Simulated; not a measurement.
# Cs2Zr2Cu2Se6, PBE: a self-consistent calculation at fixed positions

Program: an electronic-structure code (development build), plane waves with its own PAW datasets. The cell is strained, with displaced atoms. It was generated, and needn't be a real material.

## Input

Lengths are in Å, energies in eV and positions fractional. Keys for the starting density, mixing and convergence are left out.

```yaml
crystal:
  lattice:
    - [3.856602, 0.015671, -0.021602]
    - [1.8965, -7.733171, 0.036819]
    - [0.056537, 0.061415, -9.921797]
  atoms:
    - { symbol: Cs, position: [0.728994, 0.505307, 0.741984] }
    - { symbol: Cs, position: [0.216151, 0.488746, 0.260022] }
    - { symbol: Zr, position: [0.004689, 0.996895, 0.003742] }
    - { symbol: Zr, position: [0.998413, 0.9905, 0.506095] }
    - { symbol: Cu, position: [0.456694, 0.068644, 0.768767] }
    - { symbol: Cu, position: [0.540312, 0.919375, 0.253173] }
    - { symbol: Se, position: [0.367409, 0.24274, 0.963597] }
    - { symbol: Se, position: [0.601106, 0.784258, 0.455711] }
    - { symbol: Se, position: [0.62992, 0.790304, 0.048057] }
    - { symbol: Se, position: [0.422244, 0.244329, 0.554174] }
    - { symbol: Se, position: [0.050481, 0.889692, 0.751495] }
    - { symbol: Se, position: [0.98963, 0.121404, 0.251871] }
kpoints:
  mp_grid: { grid: [5, 3, 2], shift: [0.5, 0.0, 0.5] }
magnetization:
  spin_polarized: false
scf:
  occupations: { method: fermi_dirac }
  lower_state_search: "off"
hamiltonian:
  pseudopotentials: { kind: paw }
  xc: pbe
basis:
  ecutwfc: 420
```

## Result

- Free energy: -65786.3718 eV per cell, -5482.1976 eV per atom (its zero depends on the PAW datasets)
- Energy extrapolated to zero smearing: -65786.3701 eV per cell
- Valence electrons: 176
- k-points at the start of the run: 15
- Spin: not polarised

Electrons near each atom are the smooth valence density's integral over a sphere (radii in Å: Cs 1.40, Zr 1.40, Cu 1.40, Se 1.40). The spheres may overlap, only waves up to 11 Å⁻¹ are summed, and the values aren't ionic charges.

| Atom | Electrons |
|---|---|
| Cs 1 | 6.73 |
| Cs 2 | 6.72 |
| Zr 3 | 10.15 |
| Zr 4 | 10.10 |
| Cu 5 | 18.78 |
| Cu 6 | 18.91 |
| Se 7 | 15.15 |
| Se 8 | 15.33 |
| Se 9 | 15.34 |
| Se 10 | 15.11 |
| Se 11 | 15.32 |
| Se 12 | 15.25 |

Long-wave Fourier components of the smooth valence density, as its integral over the cell times exp(-iG·r), in electrons:

| h k l | d, Å | Re | Im |
|---|---|---|---|
| 0 0 1 | 9.921 | 1.26 | -0.12 |
| 0 1 0 | 7.740 | 69.1 | 0.09 |
| 0 1 -1 | 6.139 | -9.15 | -1.49 |
| 0 1 1 | 6.067 | 15.1 | -2.22 |
| 0 0 2 | 4.960 | -8.80 | 1.16 |
| 0 1 -2 | 4.200 | -16.0 | -3.36 |
| 0 1 2 | 4.153 | -17.2 | 2.50 |
| 0 2 0 | 3.870 | -1.98 | 12.0 |
| 1 0 0 | 3.749 | -29.3 | -2.02 |
| 1 1 0 | 3.735 | -32.1 | -0.03 |
| 0 2 -1 | 3.621 | -4.67 | -4.60 |
| 0 2 1 | 3.591 | 6.23 | 1.54 |
| 1 0 1 | 3.523 | 15.3 | -4.62 |
| 1 1 1 | 3.505 | -26.0 | 4.50 |

This state isn't known to be the ground state.
